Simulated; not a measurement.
# Fe4Si8, PBE: a self-consistent calculation at fixed positions

Program: an electronic-structure code (development build), plane waves with its own PAW datasets. The cell is strained, with displaced atoms. It was generated, and needn't be a real material.

## Input

Lengths are in Å, energies in eV and positions fractional. Keys for the starting density, mixing and convergence are left out.

```yaml
crystal:
  lattice:
    - [5.324223, 2.649971, 0.076045]
    - [0.030615, 5.238712, -0.001391]
    - [2.727706, 0.01398, 5.263292]
  atoms:
    - { symbol: Fe, position: [0.241035, 0.123817, 0.996161] }
    - { symbol: Fe, position: [0.237373, 0.63225, 0.005192] }
    - { symbol: Fe, position: [0.759072, 0.378927, 0.967634] }
    - { symbol: Fe, position: [0.791908, 0.866996, 0.993357] }
    - { symbol: Si, position: [0.335678, 0.300853, 0.275997] }
    - { symbol: Si, position: [0.370625, 0.816374, 0.272075] }
    - { symbol: Si, position: [0.88202, 0.039609, 0.276615] }
    - { symbol: Si, position: [0.835326, 0.581358, 0.315343] }
    - { symbol: Si, position: [0.129861, 0.419091, 0.733347] }
    - { symbol: Si, position: [0.114292, 0.942261, 0.746023] }
    - { symbol: Si, position: [0.608271, 0.183684, 0.745232] }
    - { symbol: Si, position: [0.61729, 0.705965, 0.732053] }
kpoints:
  mp_grid: { grid: [4, 4, 4], shift: [0.5, 0.0, 0.0] }
magnetization:
  spin_polarized: false
scf:
  occupations: { method: cold, width: 0.0164 }
  lower_state_search: "off"
hamiltonian:
  pseudopotentials: { kind: paw }
  xc: pbe
basis:
  ecutwfc: 420
```

## Result

- Free energy: -23010.6393 eV per cell, -1917.5533 eV per atom (its zero depends on the PAW datasets)
- Energy extrapolated to zero smearing: -23010.6394 eV per cell
- Valence electrons: 96
- k-points at the start of the run: 32
- Spin: not polarised

Electrons near each atom are the smooth valence density's integral over a sphere (radii in Å: Fe 1.40, Si 1.40). The spheres may overlap, only waves up to 11 Å⁻¹ are summed, and the values aren't ionic charges.

| Atom | Electrons |
|---|---|
| Fe 1 | 16.98 |
| Fe 2 | 16.89 |
| Fe 3 | 16.75 |
| Fe 4 | 16.89 |
| Si 5 | 3.78 |
| Si 6 | 3.79 |
| Si 7 | 3.97 |
| Si 8 | 3.82 |
| Si 9 | 4.11 |
| Si 10 | 4.32 |
| Si 11 | 4.00 |
| Si 12 | 4.10 |

Long-wave Fourier components of the smooth valence density, as its integral over the cell times exp(-iG·r), in electrons:

| h k l | d, Å | Re | Im |
|---|---|---|---|
| 0 0 1 | 5.223 | 53.5 | 3.72 |
| 1 0 1 | 4.787 | 2.43 | -1.15 |
| 1 0 0 | 4.678 | 6.26 | -0.74 |
| 1 1 0 | 4.591 | 0.75 | 0.42 |
| 0 1 0 | 4.550 | 0.68 | 1.53 |
| 1 1 1 | 3.929 | 4.02 | 2.22 |
| 0 1 -1 | 3.906 | -1.98 | 2.19 |
| 1 1 -1 | 3.110 | 0.07 | 0.27 |
| 0 1 1 | 3.095 | 2.45 | 0.01 |
| 1 0 2 | 2.950 | -0.74 | -0.15 |
| 2 1 1 | 2.928 | -3.01 | 4.02 |
| 1 -1 1 | 2.898 | 2.92 | -4.16 |
| 1 0 -1 | 2.874 | 7.91 | -1.03 |
| 2 1 0 | 2.692 | -1.30 | 3.44 |

This state isn't known to be the ground state.
